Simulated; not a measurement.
# Al2C6, revPBE: a self-consistent calculation at fixed positions

Program: an electronic-structure code (development build), plane waves with its own PAW datasets. The cell is a known structure type with other elements put in, at an estimated volume. It was generated, and needn't be a real material.

## Input

Lengths are in Å, energies in eV and positions fractional. Keys for the starting density, mixing and convergence are left out.

```yaml
crystal:
  lattice:
    - [4.35942, 0.0, 0.0]
    - [-2.17971, 3.775369, 0.0]
    - [-2.17971, 1.258456, 3.865415]
  atoms:
    - { symbol: Al, position: [0.0, 0.0, 0.0] }
    - { symbol: Al, position: [0.5, 0.5, 0.5] }
    - { symbol: C, position: [0.88, 0.75, 0.75] }
    - { symbol: C, position: [0.25, 0.38, 0.75] }
    - { symbol: C, position: [0.62, 0.12, 0.75] }
    - { symbol: C, position: [0.12, 0.25, 0.25] }
    - { symbol: C, position: [0.75, 0.62, 0.25] }
    - { symbol: C, position: [0.38, 0.88, 0.25] }
kpoints:
  mp_grid: { grid: [5, 5, 5], shift: [0.0, 0.0, 0.0] }
magnetization:
  spin_polarized: false
scf:
  occupations: { method: fermi_dirac }
  lower_state_search: "off"
hamiltonian:
  pseudopotentials: { kind: paw }
  xc: revpbe
basis:
  ecutwfc: 420
```

## Result

- Free energy: -2553.1177 eV per cell, -319.1397 eV per atom (its zero depends on the PAW datasets)
- Energy extrapolated to zero smearing: -2553.0545 eV per cell
- Valence electrons: 30
- k-points at the start of the run: 19
- Spin: not polarised

Electrons near each atom are the smooth valence density's integral over a sphere (radii in Å: Al 1.40, C 1.06). The spheres may overlap, only waves up to 11 Å⁻¹ are summed, and the values aren't ionic charges.

| Atom | Electrons |
|---|---|
| Al 1 | 6.69 |
| Al 2 | 6.69 |
| C 3 | 3.74 |
| C 4 | 3.74 |
| C 5 | 3.74 |
| C 6 | 3.74 |
| C 7 | 3.74 |
| C 8 | 3.74 |

Long-wave Fourier components of the smooth valence density, as its integral over the cell times exp(-iG·r), in electrons:

| h k l | d, Å | Re | Im |
|---|---|---|---|
| 0 1 1 | 3.164 | 3.54 | 0.00 |
| 1 0 -1 | 3.164 | 3.54 | 0.00 |
| 1 -1 0 | 3.164 | 3.54 | 0.00 |
| 1 0 1 | 2.299 | -0.87 | 0.00 |
| 1 -1 -2 | 2.299 | -0.87 | 0.00 |
| 0 1 -1 | 2.299 | -0.87 | 0.00 |
| 2 -1 -1 | 2.180 | -3.93 | 0.00 |
| 1 1 0 | 2.180 | -3.93 | 0.00 |
| 1 -2 -1 | 2.180 | -3.93 | 0.00 |
| 0 0 2 | 1.933 | -6.72 | 0.00 |
| 1 -2 -2 | 1.899 | 5.03 | 0.00 |
| 1 1 1 | 1.899 | -5.03 | 0.00 |
| 2 -1 0 | 1.899 | 5.03 | 0.00 |
| 2 -1 -2 | 1.899 | -5.03 | 0.00 |

This state isn't known to be the ground state.
